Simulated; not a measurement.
# S2TaRb, a composed functional: a self-consistent calculation at fixed positions

Program: an electronic-structure code (development build), plane waves with its own PAW datasets. The cell is a known structure type with other elements put in, at an estimated volume, with no exact symmetry. It was generated, and needn't be a real material.

## Input

Lengths are in Å, energies in eV and positions fractional. Keys for the starting density, mixing and convergence are left out.

```yaml
crystal:
  lattice:
    - [2.02423725, 3.49977813, 0.01926852]
    - [-2.02143793, 3.49816248, 0.0018141]
    - [-1.99100017, 1.18739002, 7.26758567]
  atoms:
    - { symbol: S, position: [0.234403, 0.525372, 0.706648] }
    - { symbol: S, position: [0.733323, 0.480752, 0.289369] }
    - { symbol: Ta, position: [0.507907, 0.968133, 0.526542] }
    - { symbol: Rb, position: [0.053974, 0.994148, 0.002698] }
kpoints:
  mp_grid: { grid: [5, 5, 3], shift: [0.0, 0.0, 0.5] }
magnetization:
  spin_polarized: false
scf:
  occupations: { method: fermi_dirac, width: 0.0176 }
  lower_state_search: "off"
hamiltonian:
  pseudopotentials: { kind: paw }
  xc:
    exchange: { pbe: { weight: 1.0, kappa: 0.727, mu: 0.1221 } }
    correlation: lyp
basis:
  ecutwfc: 420
```

## Result

- Free energy: -14753.1232 eV per cell, -3688.2808 eV per atom (its zero depends on the PAW datasets)
- Energy extrapolated to zero smearing: -14753.1218 eV per cell
- Valence electrons: 34
- k-points at the start of the run: 38
- Spin: not polarised

Electrons near each atom are the smooth valence density's integral over a sphere (radii in Å: S 1.32, Ta 1.40, Rb 1.40). The spheres may overlap, only waves up to 11 Å⁻¹ are summed, and the values aren't ionic charges.

| Atom | Electrons |
|---|---|
| S 1 | 5.34 |
| S 2 | 5.21 |
| Ta 3 | 10.73 |
| Rb 4 | 7.51 |

Long-wave Fourier components of the smooth valence density, as its integral over the cell times exp(-iG·r), in electrons:

| h k l | d, Å | Re | Im |
|---|---|---|---|
| 0 0 1 | 7.272 | -6.21 | 1.67 |
| 0 0 2 | 3.636 | 6.37 | -2.86 |
| 1 0 0 | 3.465 | -2.88 | -1.24 |
| 0 1 1 | 3.455 | -1.80 | -0.15 |
| 1 1 0 | 3.451 | -1.78 | -2.53 |
| 0 1 0 | 3.338 | 5.65 | 1.77 |
| 1 1 1 | 3.338 | 5.58 | -2.21 |
| 1 0 -1 | 3.326 | 5.68 | -1.17 |
| 1 0 1 | 2.962 | 15.0 | -2.24 |
| 0 1 2 | 2.941 | 15.0 | -0.80 |
| 1 1 -1 | 2.937 | 14.5 | 1.16 |
| 1 1 2 | 2.738 | -0.62 | 0.02 |
| 0 1 -1 | 2.737 | -0.02 | -1.96 |
| 1 0 -2 | 2.718 | 0.12 | -2.52 |

This state isn't known to be the ground state.
